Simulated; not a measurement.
# BaP2O8Lu, PBE: a self-consistent calculation at fixed positions

Program: an electronic-structure code (development build), plane waves with its own PAW datasets. The cell is a known structure type with other elements put in, at an estimated volume. It was generated, and needn't be a real material.

## Input

Lengths are in Å, energies in eV and positions fractional. Keys for the starting density, mixing and convergence are left out.

```yaml
crystal:
  lattice:
    - [5.348376, 0.0, 0.0]
    - [-2.674188, 4.63183, 0.0]
    - [0.0, 0.0, 8.017179]
  atoms:
    - { symbol: Ba, position: [0.0, 0.0, 0.0] }
    - { symbol: P, position: [0.3333, 0.6667, 0.732] }
    - { symbol: P, position: [0.6667, 0.3333, 0.268] }
    - { symbol: O, position: [0.3333, 0.6667, 0.9298] }
    - { symbol: O, position: [0.6667, 0.3333, 0.0702] }
    - { symbol: Lu, position: [0.0, 0.0, 0.5] }
    - { symbol: O, position: [0.1745, 0.349, 0.6655] }
    - { symbol: O, position: [0.651, 0.8255, 0.6655] }
    - { symbol: O, position: [0.1745, 0.8255, 0.6655] }
    - { symbol: O, position: [0.349, 0.1745, 0.3345] }
    - { symbol: O, position: [0.8255, 0.651, 0.3345] }
    - { symbol: O, position: [0.8255, 0.1745, 0.3345] }
kpoints:
  mp_grid: { grid: [4, 4, 3], shift: [0.0, 0.0, 0.0] }
magnetization:
  spin_polarized: false
scf:
  occupations: { method: fermi_dirac }
  lower_state_search: "off"
hamiltonian:
  pseudopotentials: { kind: paw }
  xc: pbe
basis:
  ecutwfc: 420
```

## Result

- Free energy: -26744.5537 eV per cell, -2228.7128 eV per atom (its zero depends on the PAW datasets)
- Energy extrapolated to zero smearing: -26744.4237 eV per cell
- Valence electrons: 93
- k-points at the start of the run: 17
- Spin: not polarised

Electrons near each atom are the smooth valence density's integral over a sphere (radii in Å: Ba 1.40, P 1.39, O 0.95, Lu 1.40). The spheres may overlap, only waves up to 11 Å⁻¹ are summed, and the values aren't ionic charges.

| Atom | Electrons |
|---|---|
| Ba 1 | 7.25 |
| P 2 | 9.13 |
| P 3 | 9.13 |
| O 4 | 5.75 |
| O 5 | 5.75 |
| Lu 6 | 23.45 |
| O 7 | 5.88 |
| O 8 | 5.88 |
| O 9 | 5.88 |
| O 10 | 5.88 |
| O 11 | 5.88 |
| O 12 | 5.88 |

Long-wave Fourier components of the smooth valence density, as its integral over the cell times exp(-iG·r), in electrons:

| h k l | d, Å | Re | Im |
|---|---|---|---|
| 0 0 1 | 8.017 | -23.1 | 0.00 |
| 1 0 0 | 4.632 | 21.9 | 0.00 |
| 0 1 0 | 4.632 | 21.9 | 0.00 |
| 1 -1 0 | 4.632 | 21.9 | 0.00 |
| 1 0 1 | 4.011 | -4.03 | 0.00 |
| 1 0 -1 | 4.011 | -37.4 | 0.00 |
| 0 1 1 | 4.011 | -37.4 | 0.00 |
| 0 1 -1 | 4.011 | -4.03 | 0.00 |
| 1 -1 1 | 4.011 | -37.4 | 0.00 |
| 1 -1 -1 | 4.011 | -4.03 | 0.00 |
| 0 0 2 | 4.009 | 11.5 | 0.00 |
| 0 1 2 | 3.031 | 20.0 | 0.00 |
| 0 1 -2 | 3.031 | 15.8 | 0.00 |
| 1 0 2 | 3.031 | 15.8 | 0.00 |

This state isn't known to be the ground state.
